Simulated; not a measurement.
# F2Br2O2, a composed functional: a self-consistent calculation at fixed positions

Program: an electronic-structure code (development build), plane waves with its own PAW datasets. The cell is a known structure type with other elements put in, at an estimated volume. It was generated, and needn't be a real material.

## Input

Lengths are in Å, energies in eV and positions fractional. Keys for the starting density, mixing and convergence are left out.

```yaml
crystal:
  lattice:
    - [3.656026, 0.0, 0.0]
    - [0.0, 3.656026, 0.0]
    - [0.0, 0.0, 7.018248]
  atoms:
    - { symbol: F, position: [0.0, 0.5, 0.1789] }
    - { symbol: F, position: [0.5, 0.0, 0.8211] }
    - { symbol: Br, position: [0.0, 0.5, 0.6183] }
    - { symbol: Br, position: [0.5, 0.0, 0.3817] }
    - { symbol: O, position: [0.0, 0.0, 0.0] }
    - { symbol: O, position: [0.5, 0.5, 0.0] }
kpoints:
  mp_grid: { grid: [5, 5, 3], shift: [0.5, 0.5, 0.0] }
magnetization:
  spin_polarized: false
scf:
  occupations: { method: fermi_dirac }
  lower_state_search: "off"
hamiltonian:
  pseudopotentials: { kind: paw }
  xc: { exchange: b88, correlation: lyp }
basis:
  ecutwfc: 420
```

## Result

- Free energy: -8330.9862 eV per cell, -1388.4977 eV per atom (its zero depends on the PAW datasets)
- Energy extrapolated to zero smearing: -8330.7690 eV per cell
- Valence electrons: 40
- k-points at the start of the run: 12
- Spin: not polarised

Electrons near each atom are the smooth valence density's integral over a sphere (radii in Å: F 0.96, Br 1.40, O 0.95). The spheres may overlap, only waves up to 11 Å⁻¹ are summed, and the values aren't ionic charges.

| Atom | Electrons |
|---|---|
| F 1 | 6.43 |
| F 2 | 6.43 |
| Br 3 | 5.67 |
| Br 4 | 5.67 |
| O 5 | 5.04 |
| O 6 | 5.04 |

Long-wave Fourier components of the smooth valence density, as its integral over the cell times exp(-iG·r), in electrons:

| h k l | d, Å | Re | Im |
|---|---|---|---|
| 0 0 1 | 7.018 | 8.48 | 0.00 |
| 0 0 2 | 3.509 | 2.59 | 0.00 |
| 0 1 1 | 3.243 | 0.00 | 5.90 |
| 0 1 -1 | 3.243 | 0.00 | -5.90 |
| 1 0 1 | 3.243 | 0.00 | -5.90 |
| 1 0 -1 | 3.243 | 0.00 | 5.90 |
| 1 1 0 | 2.585 | -6.28 | 0.00 |
| 1 -1 0 | 2.585 | -6.28 | 0.00 |
| 0 1 2 | 2.532 | 0.00 | 11.2 |
| 0 1 -2 | 2.532 | 0.00 | -11.2 |
| 1 0 2 | 2.532 | 0.00 | -11.2 |
| 1 0 -2 | 2.532 | 0.00 | 11.2 |
| 1 1 1 | 2.426 | 5.50 | 0.00 |
| 1 1 -1 | 2.426 | 5.50 | 0.00 |

This state isn't known to be the ground state.
